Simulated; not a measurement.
# I2Sb2Se4Mn2, PBE: a self-consistent calculation at fixed positions

Program: an electronic-structure code (development build), plane waves with its own PAW datasets. The cell is strained, with displaced atoms. It was generated, and needn't be a real material.

## Input

Lengths are in Å, energies in eV and positions fractional. Keys for the starting density, mixing and convergence are left out.

```yaml
crystal:
  lattice:
    - [0.010543, 4.085709, -0.052152]
    - [6.720588, -2.025458, -0.019]
    - [0.294583, 0.131131, -10.42165]
  atoms:
    - { symbol: I, position: [0.334709, 0.727138, 0.937138] }
    - { symbol: I, position: [0.659268, 0.271626, 0.068481] }
    - { symbol: Sb, position: [0.284914, 0.608714, 0.308596] }
    - { symbol: Sb, position: [0.69133, 0.421485, 0.681243] }
    - { symbol: Se, position: [0.102674, 0.140501, 0.746117] }
    - { symbol: Se, position: [0.87424, 0.847709, 0.25351] }
    - { symbol: Se, position: [0.413285, 0.691635, 0.537226] }
    - { symbol: Se, position: [0.57431, 0.2861, 0.445597] }
    - { symbol: Mn, position: [0.974845, 0.995068, 0.497571] }
    - { symbol: Mn, position: [0.966822, 0.002012, 0.979294] }
kpoints:
  mp_grid: { grid: [5, 3, 2], shift: [0.5, 0.5, 0.0] }
magnetization:
  spin_polarized: false
scf:
  occupations: { method: fermi_dirac }
  lower_state_search: "off"
hamiltonian:
  pseudopotentials: { kind: paw }
  xc: pbe
basis:
  ecutwfc: 420
```

## Result

- Free energy: -57666.6831 eV per cell, -5766.6683 eV per atom (its zero depends on the PAW datasets)
- Energy extrapolated to zero smearing: -57666.3926 eV per cell
- Valence electrons: 158
- k-points at the start of the run: 16
- Spin: not polarised

Electrons near each atom are the smooth valence density's integral over a sphere (radii in Å: I 1.40, Sb 1.40, Se 1.40, Mn 1.40). The spheres may overlap, only waves up to 11 Å⁻¹ are summed, and the values aren't ionic charges.

| Atom | Electrons |
|---|---|
| I 1 | 15.05 |
| I 2 | 15.05 |
| Sb 3 | 13.04 |
| Sb 4 | 12.90 |
| Se 5 | 14.91 |
| Se 6 | 14.97 |
| Se 7 | 15.02 |
| Se 8 | 14.89 |
| Mn 9 | 13.92 |
| Mn 10 | 14.06 |

Long-wave Fourier components of the smooth valence density, as its integral over the cell times exp(-iG·r), in electrons:

| h k l | d, Å | Re | Im |
|---|---|---|---|
| 0 0 1 | 10.417 | -11.7 | -0.81 |
| 0 1 0 | 6.722 | 10.8 | 2.29 |
| 0 1 1 | 5.740 | 27.9 | 0.75 |
| 0 1 -1 | 5.560 | -4.20 | -1.95 |
| 0 0 2 | 5.208 | 23.2 | 4.46 |
| 0 1 2 | 4.188 | -2.51 | 4.88 |
| 0 1 -2 | 4.049 | 26.2 | -5.73 |
| 1 0 0 | 3.913 | 1.31 | 4.15 |
| 1 -1 0 | 3.904 | 17.7 | 3.86 |
| 1 0 1 | 3.705 | 20.0 | 3.53 |
| 1 -1 1 | 3.672 | -10.8 | 6.15 |
| 1 -1 -1 | 3.639 | -10.2 | -3.54 |
| 1 0 -1 | 3.622 | 1.61 | -1.98 |
| 0 0 3 | 3.472 | 11.2 | 2.66 |

This state isn't known to be the ground state.
